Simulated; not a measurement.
# KVF6Pb2, a composed functional: a self-consistent calculation at fixed positions

Program: an electronic-structure code (development build), plane waves with its own PAW datasets. The cell is a known structure type with other elements put in, at an estimated volume. It was generated, and needn't be a real material.

## Input

Lengths are in Å, energies in eV and positions fractional. Keys for the starting density, mixing and convergence are left out.

```yaml
crystal:
  lattice:
    - [0.0, 4.22284714, 4.22284714]
    - [4.22284714, 0.0, 4.22284714]
    - [4.22284714, 4.22284714, 0.0]
  atoms:
    - { symbol: K, position: [0.5, 0.5, 0.5] }
    - { symbol: V, position: [0.0, 0.0, 0.0] }
    - { symbol: F, position: [0.785, 0.215, 0.215] }
    - { symbol: F, position: [0.215, 0.785, 0.215] }
    - { symbol: F, position: [0.215, 0.785, 0.785] }
    - { symbol: F, position: [0.785, 0.215, 0.785] }
    - { symbol: F, position: [0.215, 0.215, 0.785] }
    - { symbol: F, position: [0.785, 0.785, 0.215] }
    - { symbol: Pb, position: [0.25, 0.25, 0.25] }
    - { symbol: Pb, position: [0.75, 0.75, 0.75] }
kpoints:
  mp_grid: { grid: [4, 4, 4], shift: [0.0, 0.0, 0.0] }
magnetization:
  spin_polarized: false
scf:
  occupations: { method: tetrahedron }
  lower_state_search: "off"
hamiltonian:
  pseudopotentials: { kind: paw }
  xc: { exchange: { rpbe: 0.58, slater: 0.42 }, correlation: vwn5 }
basis:
  ecutwfc: 420
```

## Result

- Free energy: -32987.8716 eV per cell, -3298.7872 eV per atom (its zero depends on the PAW datasets)
- Valence electrons: 92
- k-points at the start of the run: 8
- Spin: not polarised

Electrons near each atom are the smooth valence density's integral over a sphere (radii in Å: K 1.40, V 1.40, F 0.96, Pb 1.40). The spheres may overlap, only waves up to 11 Å⁻¹ are summed, and the values aren't ionic charges.

| Atom | Electrons |
|---|---|
| K 1 | 8.03 |
| V 2 | 14.54 |
| F 3 | 6.76 |
| F 4 | 6.76 |
| F 5 | 6.76 |
| F 6 | 6.76 |
| F 7 | 6.76 |
| F 8 | 6.76 |
| Pb 9 | 11.84 |
| Pb 10 | 11.84 |

Long-wave Fourier components of the smooth valence density, as its integral over the cell times exp(-iG·r), in electrons:

| h k l | d, Å | Re | Im |
|---|---|---|---|
| 0 1 0 | 4.876 | 12.0 | 0.00 |
| 1 0 0 | 4.876 | 12.0 | 0.00 |
| 1 1 1 | 4.876 | 12.0 | 0.00 |
| 0 0 1 | 4.876 | 12.0 | 0.00 |
| 0 1 1 | 4.223 | 10.5 | 0.00 |
| 1 0 1 | 4.223 | 10.5 | 0.00 |
| 1 1 0 | 4.223 | 10.5 | 0.00 |
| 1 -1 0 | 2.986 | 19.2 | 0.00 |
| 1 2 1 | 2.986 | 19.2 | 0.00 |
| 2 1 1 | 2.986 | 19.2 | 0.00 |
| 0 1 -1 | 2.986 | 19.2 | 0.00 |
| 1 0 -1 | 2.986 | 19.2 | 0.00 |
| 1 1 2 | 2.986 | 19.2 | 0.00 |
| 0 2 1 | 2.546 | 1.27 | 0.00 |

This state isn't known to be the ground state.
